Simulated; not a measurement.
# PaNa3F8, PBE: a self-consistent calculation at fixed positions

Program: an electronic-structure code (development build), plane waves with its own PAW datasets. The cell matches entry 1527191 of the Crystallography Open Database, at 1.012 times its volume per atom.

## Input

Lengths are in Å, energies in eV and positions fractional. Keys for the starting density, mixing and convergence are left out.

```yaml
crystal:
  lattice:
    - [0.0, 5.514649, 0.0]
    - [5.514649, 0.0, 0.0]
    - [2.757325, 2.757325, -5.506618]
  atoms:
    - { symbol: Pa, position: [0.0, 0.0, 0.0] }
    - { symbol: Na, position: [0.75, 0.25, 0.5] }
    - { symbol: Na, position: [0.25, 0.75, 0.5] }
    - { symbol: F, position: [0.3489, 0.3489, 0.7748] }
    - { symbol: F, position: [0.3489, 0.8763, 0.7748] }
    - { symbol: F, position: [0.8763, 0.8763, 0.7748] }
    - { symbol: F, position: [0.8763, 0.3489, 0.7748] }
    - { symbol: F, position: [0.6511, 0.1237, 0.2252] }
    - { symbol: F, position: [0.6511, 0.6511, 0.2252] }
    - { symbol: F, position: [0.1237, 0.6511, 0.2252] }
    - { symbol: F, position: [0.1237, 0.1237, 0.2252] }
    - { symbol: Na, position: [0.5, 0.5, 0.0] }
kpoints:
  mp_grid: { grid: [4, 4, 3], shift: [0.5, 0.5, 0.0] }
magnetization:
  spin_polarized: false
scf:
  occupations: { method: fermi_dirac }
  lower_state_search: "off"
hamiltonian:
  pseudopotentials: { kind: paw }
  xc: pbe
basis:
  ecutwfc: 420
```

## Result

- Free energy: -24591.9108 eV per cell, -2049.3259 eV per atom (its zero depends on the PAW datasets)
- Energy extrapolated to zero smearing: -24591.9108 eV per cell
- Valence electrons: 96
- k-points at the start of the run: 16
- Spin: not polarised

Electrons near each atom are the smooth valence density's integral over a sphere (radii in Å: Pa 1.40, Na 1.40, F 0.96). The spheres may overlap, only waves up to 11 Å⁻¹ are summed, and the values aren't ionic charges.

| Atom | Electrons |
|---|---|
| Pa 1 | 9.76 |
| Na 2 | 8.25 |
| Na 3 | 8.25 |
| F 4 | 6.72 |
| F 5 | 6.72 |
| F 6 | 6.72 |
| F 7 | 6.72 |
| F 8 | 6.72 |
| F 9 | 6.72 |
| F 10 | 6.72 |
| F 11 | 6.72 |
| Na 12 | 8.32 |

Long-wave Fourier components of the smooth valence density, as its integral over the cell times exp(-iG·r), in electrons:

| h k l | d, Å | Re | Im |
|---|---|---|---|
| 0 0 1 | 5.507 | 9.28 | 0.00 |
| 0 1 0 | 4.931 | 3.92 | 0.00 |
| 0 1 1 | 4.931 | 3.92 | 0.00 |
| 1 0 0 | 4.931 | 3.92 | 0.00 |
| 1 0 1 | 4.931 | 3.92 | 0.00 |
| 1 1 1 | 3.899 | -0.29 | 0.00 |
| 1 -1 0 | 3.899 | -0.29 | 0.00 |
| 1 1 0 | 3.182 | 25.7 | 0.00 |
| 1 1 2 | 3.182 | 25.7 | 0.00 |
| 1 -1 -1 | 3.182 | 25.7 | 0.00 |
| 1 -1 1 | 3.182 | 25.7 | 0.00 |
| 1 0 -1 | 3.056 | -3.96 | 0.00 |
| 0 1 2 | 3.056 | -3.96 | 0.00 |
| 0 1 -1 | 3.056 | -3.96 | 0.00 |

This state isn't known to be the ground state.
